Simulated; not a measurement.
# Ba3Ge2O6, a composed functional: a self-consistent calculation at fixed positions

Program: an electronic-structure code (development build), plane waves with its own PAW datasets. The cell is a known structure type with other elements put in, then strained and with its atoms displaced. It was generated, and needn't be a real material.

## Input

Lengths are in Å, energies in eV and positions fractional. Keys for the starting density, mixing and convergence are left out.

```yaml
crystal:
  lattice:
    - [-0.00609, 4.144498, 0.052595]
    - [4.307299, -0.00609, 0.041392]
    - [2.043538, 1.93316, -10.598158]
  atoms:
    - { symbol: Ba, position: [0.499907, 0.506179, 0.002634] }
    - { symbol: Ge, position: [0.088637, 0.093848, 0.800825] }
    - { symbol: Ge, position: [0.885097, 0.893072, 0.203704] }
    - { symbol: O, position: [0.19276, 0.194665, 0.607663] }
    - { symbol: O, position: [0.804844, 0.802938, 0.394216] }
    - { symbol: Ba, position: [0.672637, 0.676158, 0.63181] }
    - { symbol: Ba, position: [0.311043, 0.316221, 0.371136] }
    - { symbol: O, position: [0.09798, 0.589132, 0.832539] }
    - { symbol: O, position: [0.576003, 0.085882, 0.834801] }
    - { symbol: O, position: [0.916984, 0.410387, 0.17196] }
    - { symbol: O, position: [0.423275, 0.921307, 0.166841] }
kpoints:
  mp_grid: { grid: [5, 4, 2], shift: [0.0, 0.0, 0.5] }
magnetization:
  spin_polarized: false
scf:
  occupations: { method: fermi_dirac }
  lower_state_search: "off"
hamiltonian:
  pseudopotentials: { kind: paw }
  xc: { exchange: { b88: 0.58, rpbe: 0.42 }, correlation: vwn5 }
basis:
  ecutwfc: 420
```

## Result

- Free energy: -30244.2167 eV per cell, -2749.4742 eV per atom (its zero depends on the PAW datasets)
- Energy extrapolated to zero smearing: -30244.1995 eV per cell
- Valence electrons: 94
- k-points at the start of the run: 20
- Spin: not polarised

Electrons near each atom are the smooth valence density's integral over a sphere (radii in Å: Ba 1.40, Ge 1.40, O 0.95). The spheres may overlap, only waves up to 11 Å⁻¹ are summed, and the values aren't ionic charges.

| Atom | Electrons |
|---|---|
| Ba 1 | 7.46 |
| Ge 2 | 12.94 |
| Ge 3 | 12.99 |
| O 4 | 5.64 |
| O 5 | 5.64 |
| Ba 6 | 7.37 |
| Ba 7 | 7.37 |
| O 8 | 5.63 |
| O 9 | 5.65 |
| O 10 | 5.63 |
| O 11 | 5.65 |

Long-wave Fourier components of the smooth valence density, as its integral over the cell times exp(-iG·r), in electrons:

| h k l | d, Å | Re | Im |
|---|---|---|---|
| 0 0 1 | 10.641 | 7.25 | -0.21 |
| 0 0 2 | 5.321 | -22.8 | 0.54 |
| 0 1 0 | 4.237 | 11.4 | 0.64 |
| 0 1 1 | 4.205 | 11.5 | 0.60 |
| 1 0 0 | 4.087 | 10.8 | 0.80 |
| 1 0 1 | 4.048 | 12.0 | 0.59 |
| 0 1 -1 | 3.714 | -10.5 | -0.06 |
| 0 1 2 | 3.650 | -11.3 | 0.34 |
| 1 0 -1 | 3.618 | -12.5 | -0.29 |
| 0 0 3 | 3.547 | -20.7 | 0.79 |
| 1 0 2 | 3.539 | -10.7 | 0.11 |
| 0 1 -2 | 3.058 | -19.4 | -1.05 |
| 1 0 -2 | 3.008 | -20.1 | -2.22 |
| 0 1 3 | 2.998 | -19.5 | 0.24 |

This state isn't known to be the ground state.
